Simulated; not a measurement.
# Pb4O4H2I2, a composed functional: a self-consistent calculation at fixed positions

Program: an electronic-structure code (development build), plane waves with its own PAW datasets. The cell is strained, with displaced atoms. It was generated, and needn't be a real material.

## Input

Lengths are in Å, energies in eV and positions fractional. Keys for the starting density, mixing and convergence are left out.

```yaml
crystal:
  lattice:
    - [-0.005587, 4.013786, 0.005856]
    - [6.746958, -2.01624, 0.011189]
    - [3.304977, -0.017424, -8.822127]
  atoms:
    - { symbol: Pb, position: [0.637836, 0.308099, 0.456024] }
    - { symbol: Pb, position: [0.33002, 0.701545, 0.533339] }
    - { symbol: Pb, position: [0.660575, 0.325864, 0.860757] }
    - { symbol: Pb, position: [0.334098, 0.685672, 0.140444] }
    - { symbol: O, position: [0.738551, 0.493684, 0.611066] }
    - { symbol: O, position: [0.239468, 0.501898, 0.379485] }
    - { symbol: O, position: [0.742077, 0.475025, 0.1702] }
    - { symbol: O, position: [0.288598, 0.528779, 0.827816] }
    - { symbol: H, position: [0.708234, 0.385156, 0.112798] }
    - { symbol: H, position: [0.302855, 0.609114, 0.88937] }
    - { symbol: I, position: [0.51514, 0.991444, 0.781549] }
    - { symbol: I, position: [0.502272, 0.005917, 0.236] }
kpoints:
  mp_grid: { grid: [5, 3, 2], shift: [0.5, 0.0, 0.0] }
magnetization:
  spin_polarized: false
scf:
  occupations: { method: fermi_dirac }
  lower_state_search: "off"
hamiltonian:
  pseudopotentials: { kind: paw }
  xc: { exchange: r2scan, correlation: pbe }
basis:
  ecutwfc: 500
```

## Result

- Free energy: -65035.9761 eV per cell, -5419.6647 eV per atom (its zero depends on the PAW datasets)
- Energy extrapolated to zero smearing: -65035.9757 eV per cell
- Valence electrons: 116
- k-points at the start of the run: 16
- Spin: not polarised

Electrons near each atom are the smooth valence density's integral over a sphere (radii in Å: Pb 1.40, O 0.95, H 0.66, I 1.40). The spheres may overlap, only waves up to 11 Å⁻¹ are summed, and the values aren't ionic charges.

| Atom | Electrons |
|---|---|
| Pb 1 | 11.97 |
| Pb 2 | 11.96 |
| Pb 3 | 12.09 |
| Pb 4 | 12.12 |
| O 5 | 5.71 |
| O 6 | 5.73 |
| O 7 | 5.90 |
| O 8 | 5.92 |
| H 9 | 1.14 |
| H 10 | 1.18 |
| I 11 | 15.30 |
| I 12 | 15.33 |

Long-wave Fourier components of the smooth valence density, as its integral over the cell times exp(-iG·r), in electrons:

| h k l | d, Å | Re | Im |
|---|---|---|---|
| 0 0 1 | 8.829 | -5.71 | -1.34 |
| 0 1 0 | 6.321 | -11.9 | 0.78 |
| 0 1 1 | 6.280 | 14.9 | -0.09 |
| 0 1 -1 | 4.456 | 0.55 | 0.19 |
| 0 0 2 | 4.415 | -15.2 | 3.97 |
| 0 1 2 | 4.413 | -1.08 | 1.75 |
| 1 -1 0 | 3.827 | -46.3 | -0.38 |
| 1 0 0 | 3.824 | -46.3 | 0.28 |
| 1 -1 -1 | 3.659 | -2.90 | -0.61 |
| 1 0 1 | 3.648 | -6.83 | 0.68 |
| 1 0 -1 | 3.384 | 5.59 | 1.74 |
| 1 -1 1 | 3.380 | 3.05 | 3.20 |
| 0 2 1 | 3.372 | 0.42 | 0.32 |
| 0 2 0 | 3.160 | 17.1 | 1.88 |

This state isn't known to be the ground state.
